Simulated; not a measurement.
# AgPr, PBEsol: a self-consistent calculation at fixed positions

Program: an electronic-structure code (development build), plane waves with its own PAW datasets. The cell is a known structure type with other elements put in, at an estimated volume. It was generated, and needn't be a real material.

## Input

Lengths are in Å, energies in eV and positions fractional. Keys for the starting density, mixing and convergence are left out.

```yaml
crystal:
  lattice:
    - [0.0, 2.961752, 2.961752]
    - [2.961752, 0.0, 2.961752]
    - [2.961752, 2.961752, 0.0]
  atoms:
    - { symbol: Ag, position: [0.5, 0.5, 0.5] }
    - { symbol: Pr, position: [0.0, 0.0, 0.0] }
kpoints:
  mp_grid: { grid: [5, 5, 5], shift: [0.0, 0.0, 0.0] }
magnetization:
  spin_polarized: false
scf:
  occupations: { method: fermi_dirac }
  lower_state_search: "off"
hamiltonian:
  pseudopotentials: { kind: paw }
  xc: pbesol
basis:
  ecutwfc: 420
```

## Result

- Free energy: -14362.9088 eV per cell, -7181.4544 eV per atom (its zero depends on the PAW datasets)
- Energy extrapolated to zero smearing: -14362.6472 eV per cell
- Valence electrons: 32
- k-points at the start of the run: 10
- Spin: not polarised

Electrons near each atom are the smooth valence density's integral over a sphere (radii in Å: Ag 1.40, Pr 1.40). The spheres may overlap, only waves up to 11 Å⁻¹ are summed, and the values aren't ionic charges.

| Atom | Electrons |
|---|---|
| Ag 1 | 18.25 |
| Pr 2 | 10.46 |

Long-wave Fourier components of the smooth valence density, as its integral over the cell times exp(-iG·r), in electrons:

| h k l | d, Å | Re | Im |
|---|---|---|---|
| 0 1 0 | 3.420 | -7.13 | 0.00 |
| 1 0 0 | 3.420 | -7.13 | 0.00 |
| 0 0 1 | 3.420 | -7.13 | 0.00 |
| 1 1 1 | 3.420 | -7.13 | 0.00 |
| 0 1 1 | 2.962 | 17.9 | 0.00 |
| 1 0 1 | 2.962 | 17.9 | 0.00 |
| 1 1 0 | 2.962 | 17.9 | 0.00 |
| 1 -1 0 | 2.094 | 11.6 | 0.00 |
| 0 1 -1 | 2.094 | 11.6 | 0.00 |
| 1 0 -1 | 2.094 | 11.6 | 0.00 |
| 1 2 1 | 2.094 | 11.6 | 0.00 |
| 2 1 1 | 2.094 | 11.6 | 0.00 |
| 1 1 2 | 2.094 | 11.6 | 0.00 |
| 0 2 1 | 1.786 | -5.31 | 0.00 |

This state isn't known to be the ground state.
